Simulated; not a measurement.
# Sm2N2, r2SCAN: a self-consistent calculation at fixed positions

Program: an electronic-structure code (development build), plane waves with its own PAW datasets. The cell is a known structure type with other elements put in, at an estimated volume. It was generated, and needn't be a real material.

## Input

Lengths are in Å, energies in eV and positions fractional. Keys for the starting density, mixing and convergence are left out.

```yaml
crystal:
  lattice:
    - [2.44730984, 2.44730984, 0.0]
    - [-2.44730984, 2.44730984, 0.0]
    - [0.0, 0.0, 4.89461968]
  symmetry: { detect: false, time_reversal: true }
  atoms:
    - { symbol: Sm, position: [0.0, 0.0, 0.0], spin: 5.0 }
    - { symbol: Sm, position: [0.5, 0.5, 0.5], spin: 5.0 }
    - { symbol: "N", position: [0.0, 0.0, 0.5] }
    - { symbol: "N", position: [0.5, 0.5, 0.0] }
kpoints:
  mp_grid: { grid: [5, 5, 4], shift: [0.5, 0.5, 0.5] }
magnetization:
  spin_polarized: true
scf:
  occupations: { method: fermi_dirac }
hamiltonian:
  pseudopotentials: { kind: paw }
  xc: r2scan
basis:
  ecutwfc: 500
```

## Result

- Free energy: -17291.4513 eV per cell, -4322.8628 eV per atom (its zero depends on the PAW datasets)
- Energy extrapolated to zero smearing: -17291.4400 eV per cell
- Valence electrons: 42
- k-points at the start of the run: 50
- Spin: collinear
- Total spin moment of the cell: about 10.0 μB

Electrons near each atom are the smooth valence density's integral over a sphere (radii in Å: Sm 1.40, N 1.02). The spheres may overlap, only waves up to 11 Å⁻¹ are summed, and the values aren't ionic charges. The spin moments are the program's own, from other spheres that don't overlap.

| Atom | Electrons | Spin moment, μB |
|---|---|---|
| Sm 1 | 13.86 | 4.98 |
| Sm 2 | 13.86 | 4.99 |
| N 3 | 4.90 | -0.22 |
| N 4 | 4.90 | -0.23 |

Long-wave Fourier components of the smooth valence density, as its integral over the cell times exp(-iG·r), in electrons:

| h k l | d, Å | Re | Im |
|---|---|---|---|
| 0 1 1 | 2.826 | 9.59 | 0.00 |
| 0 1 -1 | 2.826 | 9.59 | 0.00 |
| 1 0 1 | 2.826 | 9.59 | 0.00 |
| 1 0 -1 | 2.826 | 9.59 | 0.00 |
| 0 0 2 | 2.447 | 19.6 | 0.00 |
| 1 1 0 | 2.447 | 19.6 | 0.00 |
| 1 -1 0 | 2.447 | 19.6 | 0.00 |
| 0 2 0 | 1.730 | 10.4 | 0.00 |
| 1 1 2 | 1.730 | 10.4 | 0.00 |
| 1 1 -2 | 1.730 | 10.4 | 0.00 |
| 1 -1 2 | 1.730 | 10.4 | 0.00 |
| 1 -1 -2 | 1.730 | 10.4 | 0.00 |
| 2 0 0 | 1.730 | 10.4 | 0.00 |
| 1 2 1 | 1.476 | 3.04 | 0.00 |

This state isn't known to be the ground state. An open f shell has many self-consistent states, and a run often ends in a higher one.
